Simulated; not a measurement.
# O4Rh2, r2SCAN: a self-consistent calculation at fixed positions

Program: an electronic-structure code (development build), plane waves with its own PAW datasets. The cell matches entry 1538934 of the Crystallography Open Database, at 0.980 times its volume per atom.

## Input

Lengths are in Å, energies in eV and positions fractional. Keys for the starting density, mixing and convergence are left out.

```yaml
crystal:
  lattice:
    - [4.45952566, 0.0, 0.0]
    - [0.0, 4.45952566, 0.0]
    - [0.0, 0.0, 3.06971136]
  atoms:
    - { symbol: O, position: [0.307, 0.307, 0.0] }
    - { symbol: O, position: [0.193, 0.807, 0.5] }
    - { symbol: O, position: [0.693, 0.693, 0.0] }
    - { symbol: O, position: [0.807, 0.193, 0.5] }
    - { symbol: Rh, position: [0.0, 0.0, 0.0] }
    - { symbol: Rh, position: [0.5, 0.5, 0.5] }
kpoints:
  mp_grid: { grid: [4, 4, 6], shift: [0.0, 0.0, 0.5] }
magnetization:
  spin_polarized: false
scf:
  occupations: { method: gaussian, width: 0.2024 }
  lower_state_search: "off"
hamiltonian:
  pseudopotentials: { kind: paw }
  xc: r2scan
basis:
  ecutwfc: 500
```

## Result

- Free energy: -15100.2222 eV per cell, -2516.7037 eV per atom (its zero depends on the PAW datasets)
- Energy extrapolated to zero smearing: -15100.1881 eV per cell
- Valence electrons: 58
- k-points at the start of the run: 18
- Spin: not polarised

Electrons near each atom are the smooth valence density's integral over a sphere (radii in Å: O 0.95, Rh 1.40). The spheres may overlap, only waves up to 11 Å⁻¹ are summed, and the values aren't ionic charges.

| Atom | Electrons |
|---|---|
| O 1 | 5.76 |
| O 2 | 5.76 |
| O 3 | 5.76 |
| O 4 | 5.76 |
| Rh 5 | 17.08 |
| Rh 6 | 17.08 |

Long-wave Fourier components of the smooth valence density, as its integral over the cell times exp(-iG·r), in electrons:

| h k l | d, Å | Re | Im |
|---|---|---|---|
| 1 1 0 | 3.153 | 23.9 | 0.00 |
| 1 -1 0 | 3.153 | 23.9 | 0.00 |
| 0 1 1 | 2.529 | 12.5 | 0.00 |
| 0 1 -1 | 2.529 | 12.5 | 0.00 |
| 1 0 1 | 2.529 | 12.5 | 0.00 |
| 1 0 -1 | 2.529 | 12.5 | 0.00 |
| 0 2 0 | 2.230 | 5.23 | 0.00 |
| 2 0 0 | 2.230 | 5.23 | 0.00 |
| 1 1 1 | 2.200 | -11.8 | 0.00 |
| 1 1 -1 | 2.200 | -11.8 | 0.00 |
| 1 -1 1 | 2.200 | 11.8 | 0.00 |
| 1 -1 -1 | 2.200 | 11.8 | 0.00 |
| 1 2 0 | 1.994 | 7.42 | 0.00 |
| 1 -2 0 | 1.994 | -7.42 | 0.00 |

This state isn't known to be the ground state.
